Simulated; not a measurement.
# In2Li2O4, PBE with spin-orbit coupling: a self-consistent calculation at fixed positions

Program: an electronic-structure code (development build), plane waves with its own PAW datasets. The cell is strained, with displaced atoms. It was generated, and needn't be a real material.

## Input

Lengths are in Å, energies in eV and positions fractional. Keys for the starting density, mixing and convergence are left out.

```yaml
crystal:
  lattice:
    - [-0.003564, 4.214623, -8.0e-06]
    - [4.291376, -0.003564, 0.014417]
    - [2.128515, 2.105538, -4.493219]
  atoms:
    - { symbol: In, position: [0.032485, 0.991921, 0.990932] }
    - { symbol: In, position: [0.771678, 0.238143, 0.483451] }
    - { symbol: Li, position: [0.502909, 0.484811, 0.014147] }
    - { symbol: Li, position: [0.252401, 0.763301, 0.500663] }
    - { symbol: O, position: [0.229548, 0.220913, 0.516016] }
    - { symbol: O, position: [0.9672, 0.464822, 0.01196] }
    - { symbol: O, position: [0.484989, 0.008103, 0.002739] }
    - { symbol: O, position: [0.756944, 0.703571, 0.503416] }
kpoints:
  mp_grid: { grid: [5, 5, 4], shift: [0.0, 0.0, 0.0] }
magnetization:
  noncollinear: true
  spin_orbit: true
scf:
  occupations: { method: fermi_dirac }
hamiltonian:
  pseudopotentials: { kind: paw_fr }
  xc: pbe
basis:
  ecutwfc: 420
```

## Result

- Free energy: -13881.2922 eV per cell, -1735.1615 eV per atom (its zero depends on the PAW datasets)
- Energy extrapolated to zero smearing: -13881.2922 eV per cell
- Valence electrons: 56
- k-points at the start of the run: 51
- Spin: spinor wavefunctions, with every site's spin moment under 0.01 μB

Electrons near each atom are the smooth valence density's integral over a sphere (radii in Å: In 1.40, Li 1.40, O 0.95). The spheres may overlap, only waves up to 11 Å⁻¹ are summed, and the values aren't ionic charges.

| Atom | Electrons |
|---|---|
| In 1 | 11.92 |
| In 2 | 11.88 |
| Li 3 | 3.34 |
| Li 4 | 3.31 |
| O 5 | 5.76 |
| O 6 | 5.74 |
| O 7 | 5.74 |
| O 8 | 5.70 |

Long-wave Fourier components of the smooth valence density, as the integral over the cell of the density times exp(-iG·r), in electrons:

| h k l | d, Å | Re | Im |
|---|---|---|---|
| 0 0 1 | 4.500 | 0.04 | -0.49 |
| 0 1 0 | 3.884 | 7.29 | -8.11 |
| 0 1 1 | 3.863 | 6.01 | 6.70 |
| 1 0 0 | 3.817 | 8.57 | 5.57 |
| 1 0 1 | 3.817 | 5.95 | -7.58 |
| 1 -1 0 | 3.010 | -0.30 | -3.04 |
| 1 1 1 | 3.004 | 0.04 | -0.59 |
| 1 -1 1 | 2.507 | 0.50 | -0.34 |
| 1 1 0 | 2.504 | 0.94 | -5.39 |
| 1 -1 -1 | 2.496 | -0.01 | -3.69 |
| 1 1 2 | 2.493 | 0.52 | -2.02 |
| 0 1 -1 | 2.467 | 4.88 | 2.97 |
| 0 1 2 | 2.451 | 5.31 | -3.84 |
| 1 0 -1 | 2.444 | 1.73 | -5.48 |

This state isn't known to be the ground state.
